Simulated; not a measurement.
# Se3Ag2In2, r2SCAN: a self-consistent calculation at fixed positions

Program: an electronic-structure code (development build), plane waves with its own PAW datasets. The cell is a crystal's, with a point defect. It was generated, and needn't be a real material.

## Input

Lengths are in Å, energies in eV and positions fractional. Keys for the starting density, mixing and convergence are left out.

```yaml
crystal:
  lattice:
    - [-0.011793, 6.167746, -0.020088]
    - [6.188421, -0.011793, -0.065048]
    - [3.150458, 3.097168, -5.890458]
  atoms:
    - { symbol: Se, position: [0.390207, 0.333002, 0.774861] }
    - { symbol: Se, position: [0.585525, 0.129936, 0.271346] }
    - { symbol: Se, position: [0.862925, 0.85516, 0.779081] }
    - { symbol: Ag, position: [0.979762, 0.023635, 0.97531] }
    - { symbol: Ag, position: [0.82184, 0.361621, 0.455816] }
    - { symbol: In, position: [0.469122, 0.519299, 0.997849] }
    - { symbol: In, position: [0.331874, 0.761511, 0.452506] }
kpoints:
  mp_grid: { grid: [4, 4, 3], shift: [0.0, 0.5, 0.5] }
magnetization:
  spin_polarized: false
scf:
  occupations: { method: fermi_dirac }
  lower_state_search: "off"
hamiltonian:
  pseudopotentials: { kind: paw }
  xc: r2scan
basis:
  ecutwfc: 500
```

## Result

- Free energy: -42865.7818 eV per cell, -6123.6831 eV per atom (its zero depends on the PAW datasets)
- Energy extrapolated to zero smearing: -42865.7696 eV per cell
- Valence electrons: 112
- k-points at the start of the run: 24
- Spin: not polarised

Electrons near each atom are the smooth valence density's integral over a sphere (radii in Å: Se 1.40, Ag 1.40, In 1.40). The spheres may overlap, only waves up to 11 Å⁻¹ are summed, and the values aren't ionic charges.

| Atom | Electrons |
|---|---|
| Se 1 | 15.05 |
| Se 2 | 15.22 |
| Se 3 | 15.04 |
| Ag 4 | 18.03 |
| Ag 5 | 17.83 |
| In 6 | 11.38 |
| In 7 | 11.46 |

Long-wave Fourier components of the smooth valence density, as its integral over the cell times exp(-iG·r), in electrons:

| h k l | d, Å | Re | Im |
|---|---|---|---|
| 0 0 1 | 5.847 | 3.84 | 8.95 |
| 0 1 1 | 5.517 | 5.35 | -0.40 |
| 1 0 1 | 5.470 | 11.9 | 6.41 |
| 1 0 0 | 5.441 | -5.69 | 14.6 |
| 0 1 0 | 5.422 | 7.19 | -14.5 |
| 1 -1 0 | 4.377 | 13.1 | -1.33 |
| 1 1 1 | 4.360 | -7.41 | 18.1 |
| 1 1 2 | 3.528 | 37.6 | -38.6 |
| 1 -1 -1 | 3.521 | 46.1 | -36.4 |
| 1 -1 1 | 3.487 | 47.9 | 48.1 |
| 1 1 0 | 3.463 | 27.8 | 18.2 |
| 0 1 2 | 3.330 | -7.55 | 8.64 |
| 1 0 2 | 3.305 | 12.2 | -0.23 |
| 1 0 -1 | 3.285 | -0.65 | -15.1 |

This state isn't known to be the ground state.
